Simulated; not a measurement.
# IrK, PBE with spin-orbit coupling: a self-consistent calculation at fixed positions

Program: an electronic-structure code (development build), plane waves with its own PAW datasets. The cell is a known structure type with other elements put in, then strained and with its atoms displaced. It was generated, and needn't be a real material.

## Input

Lengths are in Å, energies in eV and positions fractional. Keys for the starting density, mixing and convergence are left out.

```yaml
crystal:
  lattice:
    - [3.547048, -0.055262, 0.007851]
    - [-0.055262, 3.473848, 0.038616]
    - [0.007851, 0.038616, 3.461699]
  atoms:
    - { symbol: Ir, position: [0.532391, 0.543571, 0.41562] }
    - { symbol: K, position: [0.996148, 0.999334, 0.002303] }
kpoints:
  mp_grid: { grid: [5, 5, 5], shift: [0.5, 0.0, 0.0] }
magnetization:
  noncollinear: true
  spin_orbit: true
scf:
  occupations: { method: fermi_dirac }
hamiltonian:
  pseudopotentials: { kind: paw_fr }
  xc: pbe
basis:
  ecutwfc: 420
```

## Result

- Free energy: -13501.1143 eV per cell, -6750.5571 eV per atom (its zero depends on the PAW datasets)
- Energy extrapolated to zero smearing: -13501.0604 eV per cell
- Valence electrons: 26
- k-points at the start of the run: 63
- Spin: spinor wavefunctions, with every site's spin moment under 0.01 μB

Electrons near each atom are the smooth valence density's integral over a sphere (radii in Å: Ir 1.40, K 1.40). The spheres may overlap, only waves up to 11 Å⁻¹ are summed, and the values aren't ionic charges.

| Atom | Electrons |
|---|---|
| Ir 1 | 15.64 |
| K 2 | 8.15 |

Long-wave Fourier components of the smooth valence density, as its integral over the cell times exp(-iG·r), in electrons:

| h k l | d, Å | Re | Im |
|---|---|---|---|
| 1 0 0 | 3.546 | -5.43 | 2.44 |
| 0 1 0 | 3.472 | -5.21 | 3.07 |
| 0 0 1 | 3.461 | -4.07 | -5.78 |
| 1 -1 0 | 2.521 | 12.3 | 0.66 |
| 1 0 1 | 2.483 | 11.7 | 2.62 |
| 0 1 1 | 2.479 | 11.9 | 2.01 |
| 1 0 -1 | 2.470 | 9.98 | -5.19 |
| 1 1 0 | 2.442 | 11.0 | -3.50 |
| 0 1 -1 | 2.424 | 9.39 | -5.57 |
| 1 -1 -1 | 2.050 | -2.29 | 2.78 |
| 1 -1 1 | 2.025 | -1.82 | -3.31 |
| 1 1 1 | 2.014 | -2.81 | -0.27 |
| 1 1 -1 | 1.978 | -0.07 | 4.89 |
| 2 0 0 | 1.773 | 6.32 | -1.64 |

This state isn't known to be the ground state.
